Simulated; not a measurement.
# Eu2P4Cr4, r2SCAN: a self-consistent calculation at fixed positions

Program: an electronic-structure code (development build), plane waves with its own PAW datasets. The cell is a known structure type with other elements put in, at an estimated volume. It was generated, and needn't be a real material.

## Input

Lengths are in Å, energies in eV and positions fractional. Keys for the starting density, mixing and convergence are left out.

```yaml
crystal:
  lattice:
    - [2.05012284, 3.55091331, 0.0]
    - [-2.05012284, 3.55091331, 0.0]
    - [0.0, 0.0, 13.92282377]
  atoms:
    - { symbol: Eu, position: [0.0, 0.0, 0.0] }
    - { symbol: Eu, position: [0.0, 0.0, 0.5] }
    - { symbol: P, position: [0.3333, 0.3334, 0.13] }
    - { symbol: P, position: [0.3333, 0.3334, 0.63] }
    - { symbol: P, position: [0.6667, 0.6666, 0.37] }
    - { symbol: P, position: [0.6667, 0.6666, 0.87] }
    - { symbol: Cr, position: [0.3333, 0.3334, 0.31] }
    - { symbol: Cr, position: [0.3333, 0.3334, 0.81] }
    - { symbol: Cr, position: [0.6667, 0.6666, 0.19] }
    - { symbol: Cr, position: [0.6667, 0.6666, 0.69] }
kpoints:
  mp_grid: { grid: [5, 5, 2], shift: [0.0, 0.0, 0.5] }
magnetization:
  spin_polarized: true
scf:
  occupations: { method: fermi_dirac }
hamiltonian:
  pseudopotentials: { kind: paw }
  xc: r2scan
basis:
  ecutwfc: 500
```

## Result

- Free energy: -34136.0369 eV per cell, -3413.6037 eV per atom (its zero depends on the PAW datasets)
- Energy extrapolated to zero smearing: -34135.8721 eV per cell
- Valence electrons: 110
- k-points at the start of the run: 25 (the crystal's symmetry wasn't imposed)
- Spin: collinear
- Total spin moment of the cell: about 0.0 μB

Electrons near each atom are the smooth valence density's integral over a sphere (radii in Å: Eu 1.40, P 1.39, Cr 1.40). The spheres may overlap, only waves up to 11 Å⁻¹ are summed, and the values aren't ionic charges. The spin moments are the program's own, from other spheres that don't overlap.

| Atom | Electrons | Spin moment, μB |
|---|---|---|
| Eu 1 | 14.79 | -6.64 |
| Eu 2 | 14.79 | 6.64 |
| P 3 | 4.71 | -0.08 |
| P 4 | 4.71 | -0.15 |
| P 5 | 4.71 | 0.08 |
| P 6 | 4.71 | 0.15 |
| Cr 7 | 13.18 | -3.23 |
| Cr 8 | 13.18 | -3.25 |
| Cr 9 | 13.18 | 3.23 |
| Cr 10 | 13.18 | 3.25 |

Long-wave Fourier components of the smooth valence density, as its integral over the cell times exp(-iG·r), in electrons:

| h k l | d, Å | Re | Im |
|---|---|---|---|
| 0 0 2 | 6.961 | -8.58 | 0.00 |
| 0 1 0 | 3.551 | -3.56 | 0.00 |
| 1 0 0 | 3.551 | -3.53 | 0.00 |
| 1 1 0 | 3.551 | -3.53 | 0.00 |
| 0 0 4 | 3.481 | 14.8 | 0.00 |
| 0 1 2 | 3.163 | 50.6 | 0.00 |
| 0 1 -2 | 3.163 | 18.7 | 0.00 |
| 1 0 2 | 3.163 | 50.6 | 0.00 |
| 1 0 -2 | 3.163 | 18.7 | 0.00 |
| 1 1 2 | 3.163 | 18.7 | 0.00 |
| 1 1 -2 | 3.163 | 50.6 | 0.00 |
| 0 1 4 | 2.486 | -10.6 | 0.00 |
| 0 1 -4 | 2.486 | 44.9 | 0.00 |
| 1 0 4 | 2.486 | -10.6 | 0.00 |

This state isn't known to be the ground state.
